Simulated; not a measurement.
# Zn2Cu3Ir2S8, r2SCAN: a self-consistent calculation at fixed positions

Program: an electronic-structure code (development build), plane waves with its own PAW datasets. The cell is a crystal's, with a point defect. It was generated, and needn't be a real material.

## Input

Lengths are in Å, energies in eV and positions fractional. Keys for the starting density, mixing and convergence are left out.

```yaml
crystal:
  lattice:
    - [7.564528, 0.052088, 0.110091]
    - [0.04443, 6.654137, -0.049795]
    - [0.089725, -0.047578, 6.167736]
  atoms:
    - { symbol: Zn, position: [0.985819, 0.663777, 0.501687] }
    - { symbol: Zn, position: [0.483414, 0.336602, 0.992406] }
    - { symbol: Cu, position: [0.2628, 0.217543, 0.541804] }
    - { symbol: Cu, position: [0.755301, 0.15466, 0.501022] }
    - { symbol: Cu, position: [0.742868, 0.807825, 0.979197] }
    - { symbol: Ir, position: [0.017074, 0.323934, 0.9826] }
    - { symbol: Ir, position: [0.494217, 0.670782, 0.490156] }
    - { symbol: S, position: [0.254393, 0.169669, 0.127624] }
    - { symbol: S, position: [0.273424, 0.856706, 0.61724] }
    - { symbol: S, position: [0.762825, 0.144402, 0.141069] }
    - { symbol: S, position: [0.718437, 0.819225, 0.628588] }
    - { symbol: S, position: [0.995896, 0.321524, 0.669916] }
    - { symbol: S, position: [0.509618, 0.724062, 0.138075] }
    - { symbol: S, position: [0.011205, 0.659683, 0.144732] }
    - { symbol: S, position: [0.504691, 0.362146, 0.631237] }
kpoints:
  mp_grid: { grid: [3, 3, 3], shift: [0.5, 0.0, 0.0] }
magnetization:
  spin_polarized: false
scf:
  occupations: { method: fermi_dirac, width: 0.1373 }
  lower_state_search: "off"
hamiltonian:
  pseudopotentials: { kind: paw }
  xc: r2scan
basis:
  ecutwfc: 500
```

## Result

- Free energy: -57690.6466 eV per cell, -3846.0431 eV per atom (its zero depends on the PAW datasets)
- Energy extrapolated to zero smearing: -57690.4169 eV per cell
- Valence electrons: 163
- k-points at the start of the run: 14
- Spin: not polarised

Electrons near each atom are the smooth valence density's integral over a sphere (radii in Å: Zn 1.40, Cu 1.40, Ir 1.40, S 1.32). The spheres may overlap, only waves up to 11 Å⁻¹ are summed, and the values aren't ionic charges.

| Atom | Electrons |
|---|---|
| Zn 1 | 11.30 |
| Zn 2 | 11.31 |
| Cu 3 | 18.68 |
| Cu 4 | 18.58 |
| Cu 5 | 18.86 |
| Ir 6 | 16.38 |
| Ir 7 | 16.42 |
| S 8 | 5.40 |
| S 9 | 5.39 |
| S 10 | 5.33 |
| S 11 | 5.68 |
| S 12 | 6.10 |
| S 13 | 5.55 |
| S 14 | 5.33 |
| S 15 | 5.66 |

Long-wave Fourier components of the smooth valence density, as its integral over the cell times exp(-iG·r), in electrons:

| h k l | d, Å | Re | Im |
|---|---|---|---|
| 1 0 0 | 7.562 | -3.24 | 15.8 |
| 0 1 0 | 6.653 | -3.32 | -14.6 |
| 0 0 1 | 6.165 | -17.1 | 7.98 |
| 1 1 0 | 5.030 | -22.9 | 3.50 |
| 1 -1 0 | 4.961 | 20.5 | 22.0 |
| 1 0 1 | 4.848 | 10.7 | 13.6 |
| 1 0 -1 | 4.711 | 6.38 | 12.2 |
| 0 1 -1 | 4.558 | -11.7 | 4.43 |
| 0 1 1 | 4.488 | 0.48 | 3.42 |
| 1 -1 1 | 3.924 | 12.1 | 10.0 |
| 1 1 1 | 3.912 | -15.8 | -6.03 |
| 1 1 -1 | 3.883 | -19.7 | 6.64 |
| 1 -1 -1 | 3.808 | 12.1 | -2.79 |
| 2 0 0 | 3.781 | -5.36 | 3.57 |

This state isn't known to be the ground state.
